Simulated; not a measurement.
# Ce5VO6, a composed functional: a self-consistent calculation at fixed positions

Program: an electronic-structure code (development build), plane waves with its own PAW datasets. The cell is a known structure type with other elements put in, at an estimated volume. It was generated, and needn't be a real material.

## Input

Lengths are in Å, energies in eV and positions fractional. Keys for the starting density, mixing and convergence are left out.

```yaml
crystal:
  lattice:
    - [3.084966, 4.735847, 0.0]
    - [3.084966, -4.735847, 0.0]
    - [2.180885, 0.0, -5.678427]
  atoms:
    - { symbol: Ce, position: [0.6667, 0.3333, 0.0] }
    - { symbol: Ce, position: [0.3333, 0.6667, 0.0] }
    - { symbol: Ce, position: [0.8263, 0.1737, 0.5] }
    - { symbol: Ce, position: [0.1737, 0.8263, 0.5] }
    - { symbol: Ce, position: [0.5, 0.5, 0.5] }
    - { symbol: V, position: [0.0, 0.0, 0.0] }
    - { symbol: O, position: [0.6552, 0.9306, 0.2129] }
    - { symbol: O, position: [0.0694, 0.3448, 0.7871] }
    - { symbol: O, position: [0.3448, 0.0694, 0.7871] }
    - { symbol: O, position: [0.9306, 0.6552, 0.2129] }
    - { symbol: O, position: [0.7974, 0.7974, 0.7994] }
    - { symbol: O, position: [0.2026, 0.2026, 0.2006] }
kpoints:
  mp_grid: { grid: [4, 4, 3], shift: [0.5, 0.5, 0.5] }
magnetization:
  spin_polarized: false
scf:
  occupations: { method: fermi_dirac, width: 0.0855 }
  lower_state_search: standard
hamiltonian:
  pseudopotentials: { kind: paw }
  xc: { exchange: r2scan, correlation: pbe }
basis:
  ecutwfc: 500
```

## Result

- Free energy: -39289.0385 eV per cell, -3274.0865 eV per atom (its zero depends on the PAW datasets)
- Energy extrapolated to zero smearing: -39288.8355 eV per cell
- Valence electrons: 109
- k-points at the start of the run: 16
- Spin: not polarised

Electrons near each atom are the smooth valence density's integral over a sphere (radii in Å: Ce 1.40, V 1.40, O 0.95). The spheres may overlap, only waves up to 11 Å⁻¹ are summed, and the values aren't ionic charges.

| Atom | Electrons |
|---|---|
| Ce 1 | 9.60 |
| Ce 2 | 9.60 |
| Ce 3 | 9.57 |
| Ce 4 | 9.57 |
| Ce 5 | 9.63 |
| V 6 | 13.15 |
| O 7 | 5.79 |
| O 8 | 5.79 |
| O 9 | 5.79 |
| O 10 | 5.79 |
| O 11 | 5.78 |
| O 12 | 5.78 |

Long-wave Fourier components of the smooth valence density, as its integral over the cell times exp(-iG·r), in electrons:

| h k l | d, Å | Re | Im |
|---|---|---|---|
| 0 0 1 | 5.678 | 10.7 | 0.00 |
| 0 1 0 | 4.921 | 8.78 | 0.00 |
| 1 0 0 | 4.921 | 8.78 | 0.00 |
| 1 -1 0 | 4.736 | 8.72 | 0.00 |
| 0 1 1 | 4.455 | 8.42 | 0.00 |
| 1 0 1 | 4.455 | 8.42 | 0.00 |
| 1 -1 1 | 3.637 | 6.59 | 0.00 |
| 1 -1 -1 | 3.637 | 6.59 | 0.00 |
| 0 1 -1 | 3.258 | 2.73 | 0.00 |
| 1 0 -1 | 3.258 | 2.73 | 0.00 |
| 1 1 1 | 3.047 | 2.18 | 0.00 |
| 1 1 0 | 2.880 | 7.10 | 0.00 |
| 0 1 2 | 2.869 | -1.22 | 0.00 |
| 1 0 2 | 2.869 | -1.22 | 0.00 |

This state isn't known to be the ground state.
